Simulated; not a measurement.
# Ga2N2, PBE: a self-consistent calculation at fixed positions

Program: an electronic-structure code (development build), plane waves with its own PAW datasets. The cell matches entry 9011658 of the Crystallography Open Database, at 0.977 times its volume per atom.

## Input

Lengths are in Å, energies in eV and positions fractional. Keys for the starting density, mixing and convergence are left out.

```yaml
crystal:
  lattice:
    - [1.582554, 2.741064, 0.0]
    - [-1.582554, 2.741064, 0.0]
    - [0.0, 0.0, 5.148511]
  atoms:
    - { symbol: Ga, position: [0.66667, 0.66666, 0.0] }
    - { symbol: Ga, position: [0.33334, 0.33333, 0.5] }
    - { symbol: "N", position: [0.66667, 0.66666, 0.375] }
    - { symbol: "N", position: [0.33334, 0.33333, 0.875] }
kpoints:
  mp_grid: { grid: [7, 7, 4], shift: [0.0, 0.0, 0.0] }
magnetization:
  spin_polarized: false
scf:
  occupations: { method: fermi_dirac }
  lower_state_search: "off"
hamiltonian:
  pseudopotentials: { kind: paw }
  xc: pbe
basis:
  ecutwfc: 420
```

## Result

- Free energy: -8335.7645 eV per cell, -2083.9411 eV per atom (its zero depends on the PAW datasets)
- Energy extrapolated to zero smearing: -8335.7645 eV per cell
- Valence electrons: 36
- k-points at the start of the run: 24
- Spin: not polarised

Electrons near each atom are the smooth valence density's integral over a sphere (radii in Å: Ga 1.40, N 1.02). The spheres may overlap, only waves up to 11 Å⁻¹ are summed, and the values aren't ionic charges.

| Atom | Electrons |
|---|---|
| Ga 1 | 13.07 |
| Ga 2 | 13.07 |
| N 3 | 5.04 |
| N 4 | 5.04 |

Long-wave Fourier components of the smooth valence density, as its integral over the cell times exp(-iG·r), in electrons:

| h k l | d, Å | Re | Im |
|---|---|---|---|
| 0 1 0 | 2.741 | -11.9 | 0.00 |
| 1 0 0 | 2.741 | -11.9 | 0.00 |
| 1 1 0 | 2.741 | -11.9 | 0.00 |
| 0 0 2 | 2.574 | 16.6 | 6.12 |
| 0 1 1 | 2.420 | 3.46 | 10.4 |
| 0 1 -1 | 2.420 | -3.46 | 10.4 |
| 1 0 1 | 2.420 | 3.46 | 10.4 |
| 1 0 -1 | 2.420 | -3.46 | 10.4 |
| 1 1 1 | 2.420 | -3.46 | -10.4 |
| 1 1 -1 | 2.420 | 3.46 | -10.4 |
| 0 1 2 | 1.877 | -6.67 | -1.80 |
| 0 1 -2 | 1.877 | -6.67 | 1.80 |
| 1 0 2 | 1.877 | -6.67 | -1.80 |
| 1 0 -2 | 1.877 | -6.67 | 1.80 |

This state isn't known to be the ground state.
